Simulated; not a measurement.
# KLuS2, PBEsol: a self-consistent calculation at fixed positions

Program: an electronic-structure code (development build), plane waves with its own PAW datasets. The cell is a known structure type with other elements put in, then strained and with its atoms displaced. It was generated, and needn't be a real material.

## Input

Lengths are in Å, energies in eV and positions fractional. Keys for the starting density, mixing and convergence are left out.

```yaml
crystal:
  lattice:
    - [2.10949, 3.523042, -0.025434]
    - [-2.025406, 3.474496, -0.006377]
    - [-2.088215, 1.108459, 7.325242]
  atoms:
    - { symbol: K, position: [0.040046, 0.948575, 0.989245] }
    - { symbol: Lu, position: [0.432881, 0.08613, 0.497776] }
    - { symbol: S, position: [0.225961, 0.525837, 0.69042] }
    - { symbol: S, position: [0.756228, 0.455849, 0.33025] }
kpoints:
  mp_grid: { grid: [5, 5, 3], shift: [0.0, 0.5, 0.0] }
magnetization:
  spin_polarized: false
scf:
  occupations: { method: gaussian, width: 0.0396 }
  lower_state_search: "off"
hamiltonian:
  pseudopotentials: { kind: paw }
  xc: pbesol
basis:
  ecutwfc: 420
```

## Result

- Free energy: -17904.3241 eV per cell, -4476.0810 eV per atom (its zero depends on the PAW datasets)
- Energy extrapolated to zero smearing: -17904.3241 eV per cell
- Valence electrons: 46
- k-points at the start of the run: 38
- Spin: not polarised

Electrons near each atom are the smooth valence density's integral over a sphere (radii in Å: K 1.40, Lu 1.40, S 1.32). The spheres may overlap, only waves up to 11 Å⁻¹ are summed, and the values aren't ionic charges.

| Atom | Electrons |
|---|---|
| K 1 | 7.83 |
| Lu 2 | 22.94 |
| S 3 | 5.40 |
| S 4 | 5.42 |

Long-wave Fourier components of the smooth valence density, as its integral over the cell times exp(-iG·r), in electrons:

| h k l | d, Å | Re | Im |
|---|---|---|---|
| 0 0 1 | 7.321 | -19.7 | 0.53 |
| 0 0 2 | 3.660 | 20.2 | 1.92 |
| 1 0 0 | 3.542 | -10.8 | -9.06 |
| 0 1 1 | 3.480 | -9.23 | 11.5 |
| 1 1 0 | 3.459 | -11.8 | 2.71 |
| 1 0 -1 | 3.431 | 16.0 | 4.81 |
| 0 1 0 | 3.351 | 14.6 | -8.04 |
| 1 1 1 | 3.324 | 17.5 | -1.46 |
| 1 0 1 | 2.991 | 25.1 | 6.25 |
| 0 1 2 | 2.969 | 23.5 | -6.45 |
| 1 1 -1 | 2.962 | 26.3 | -1.44 |
| 1 0 -2 | 2.800 | -7.58 | -7.53 |
| 0 1 -1 | 2.744 | -6.65 | 10.2 |
| 1 1 2 | 2.724 | -8.62 | 2.39 |

This state isn't known to be the ground state.
